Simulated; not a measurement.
# CuO2Ca2Br2, r2SCAN +U: a self-consistent calculation at fixed positions

Program: an electronic-structure code (development build), plane waves with its own PAW datasets. The cell matches entry 2002175 of the Crystallography Open Database, at 1.029 times its volume per atom.

## Input

Lengths are in Å, energies in eV and positions fractional. Keys for the starting density, mixing and convergence are left out.

```yaml
crystal:
  lattice:
    - [-1.95582932, 1.95582932, 8.71366127]
    - [1.95582932, -1.95582932, 8.71366127]
    - [1.95582932, 1.95582932, -8.71366127]
  atoms:
    - { symbol: Cu, position: [0.0, 0.0, 0.0], spin: -1.54 }
    - { symbol: O, position: [0.5, 0.0, 0.5] }
    - { symbol: O, position: [0.0, 0.5, 0.5] }
    - { symbol: Ca, position: [0.4097, 0.4097, 0.0] }
    - { symbol: Ca, position: [0.5903, 0.5903, 0.0] }
    - { symbol: Br, position: [0.1707, 0.1707, 0.0] }
    - { symbol: Br, position: [0.8293, 0.8293, 0.0] }
kpoints:
  mp_grid: { grid: [5, 5, 6], shift: [0.0, 0.0, 0.5] }
magnetization:
  spin_polarized: true
scf:
  occupations: { method: fermi_dirac }
  lower_state_search: "off"
hamiltonian:
  pseudopotentials: { kind: paw }
  xc: r2scan
  hubbard: { projectors: atomic, sites: [{ species: Cu, l: d, u_eff: 2.42 }] }
basis:
  ecutwfc: 500
```

## Result

- Free energy: -17006.8725 eV per cell, -2429.5532 eV per atom (its zero depends on the PAW datasets)
- Valence electrons: 65
- Spin: collinear
- Total spin moment of the cell: about -0.2 μB

Electrons near each atom are the smooth valence density's integral over a sphere (radii in Å: Cu 1.40, O 0.95, Ca 1.40, Br 1.40). The spheres may overlap, only waves up to 11 Å⁻¹ are summed, and the values aren't ionic charges. The spin moments are the program's own, from other spheres that don't overlap.

| Atom | Electrons | Spin moment, μB |
|---|---|---|
| Cu 1 | 19.08 | -0.11 |
| O 2 | 5.70 | -0.02 |
| O 3 | 5.70 | -0.02 |
| Ca 4 | 8.43 | 0.00 |
| Ca 5 | 8.43 | 0.00 |
| Br 6 | 6.13 | 0.00 |
| Br 7 | 6.13 | 0.00 |

Eigenvalues of the Hubbard occupation matrices (spin up; spin down):

- Cu 1 3d: 0.77 0.98 1.00 1.00 1.00; 0.86 0.99 1.00 1.00 1.00

Long-wave Fourier components of the smooth valence density, as its integral over the cell times exp(-iG·r), in electrons:

| h k l | d, Å | Re | Im |
|---|---|---|---|
| 1 1 -1 | 8.714 | 30.7 | 0.00 |
| 2 2 -2 | 4.357 | 14.2 | 0.00 |
| 0 1 0 | 3.817 | 8.61 | 0.00 |
| 0 1 -1 | 3.817 | 8.61 | 0.00 |
| 1 0 -1 | 3.817 | 8.61 | 0.00 |
| 1 0 0 | 3.817 | 8.61 | 0.00 |
| 1 2 -1 | 3.245 | 9.80 | 0.00 |
| 1 2 -2 | 3.245 | 9.80 | 0.00 |
| 2 1 -2 | 3.245 | 9.80 | 0.00 |
| 2 1 -1 | 3.245 | 9.80 | 0.00 |
| 3 3 -3 | 2.905 | 17.8 | 0.00 |
| 1 -1 0 | 2.766 | 20.7 | 0.00 |
| 0 0 1 | 2.766 | 20.7 | 0.00 |
| 0 2 -1 | 2.636 | 7.31 | 0.00 |

This state isn't known to be the ground state.
